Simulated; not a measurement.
# Au3Li, HSE06: a self-consistent calculation at fixed positions

Program: an electronic-structure code (development build), plane waves with its own PAW datasets. The cell is a crystal's, with a point defect. It was generated, and needn't be a real material.

## Input

Lengths are in Å, energies in eV and positions fractional. Keys for the starting density, mixing and convergence are left out.

```yaml
crystal:
  lattice:
    - [0.025693, 4.673199, -0.002966]
    - [4.166916, 0.022587, -0.026193]
    - [2.12318, 2.350568, -4.183935]
  atoms:
    - { symbol: Au, position: [0.993626, 0.95719, 0.030448] }
    - { symbol: Au, position: [0.298465, 0.475515, 0.961777] }
    - { symbol: Au, position: [0.740744, 0.451197, 0.984693] }
    - { symbol: Li, position: [0.73101, 0.227495, 0.561264] }
kpoints:
  mp_grid: { grid: [3, 3, 3], shift: [0, 0, 0] }
magnetization:
  spin_polarized: false
scf:
  occupations: { method: fermi_dirac }
hamiltonian:
  pseudopotentials: { kind: paw }
  xc: hse06
basis:
  ecutwfc: 420
```

## Result

The hybrid ran on the mesh above. Its free energy and density were then corrected to a 5×5×4 mesh, by adding the change that a PBE run showed between the two meshes.

- Free energy: -39657.5405 eV per cell, -9914.3851 eV per atom (its zero depends on the PAW datasets)
- Valence electrons: 60
- k-points at the start of the run: 14
- Spin: not polarised

Electrons near each atom are the smooth valence density's integral over a sphere (radii in Å: Au 1.40, Li 1.40). The spheres may overlap, only waves up to 11 Å⁻¹ are summed, and the values aren't ionic charges.

| Atom | Electrons |
|---|---|
| Au 1 | 18.32 |
| Au 2 | 18.69 |
| Au 3 | 18.71 |
| Li 4 | 2.63 |

Long-wave Fourier components of the smooth valence density, as its integral over the cell times exp(-iG·r), in electrons:

| h k l | d, Å | Re | Im |
|---|---|---|---|
| 0 0 1 | 4.169 | 41.1 | 2.89 |
| 1 0 1 | 4.079 | 10.6 | -4.35 |
| 1 0 0 | 4.074 | 8.97 | 3.32 |
| 0 1 1 | 3.746 | -11.1 | -7.69 |
| 0 1 0 | 3.708 | -13.1 | -4.55 |
| 1 1 1 | 3.127 | 14.5 | 2.87 |
| 1 -1 0 | 3.093 | 12.2 | -3.57 |
| 1 1 2 | 2.514 | 13.2 | -0.55 |
| 1 -1 -1 | 2.494 | 14.2 | -1.48 |
| 1 1 0 | 2.489 | 15.7 | 3.87 |
| 1 -1 1 | 2.474 | 10.9 | -4.65 |
| 1 0 2 | 2.390 | 8.94 | -1.98 |
| 1 0 -1 | 2.388 | 5.31 | 2.04 |
| 2 0 1 | 2.337 | -6.58 | 0.12 |

This state isn't known to be the ground state.
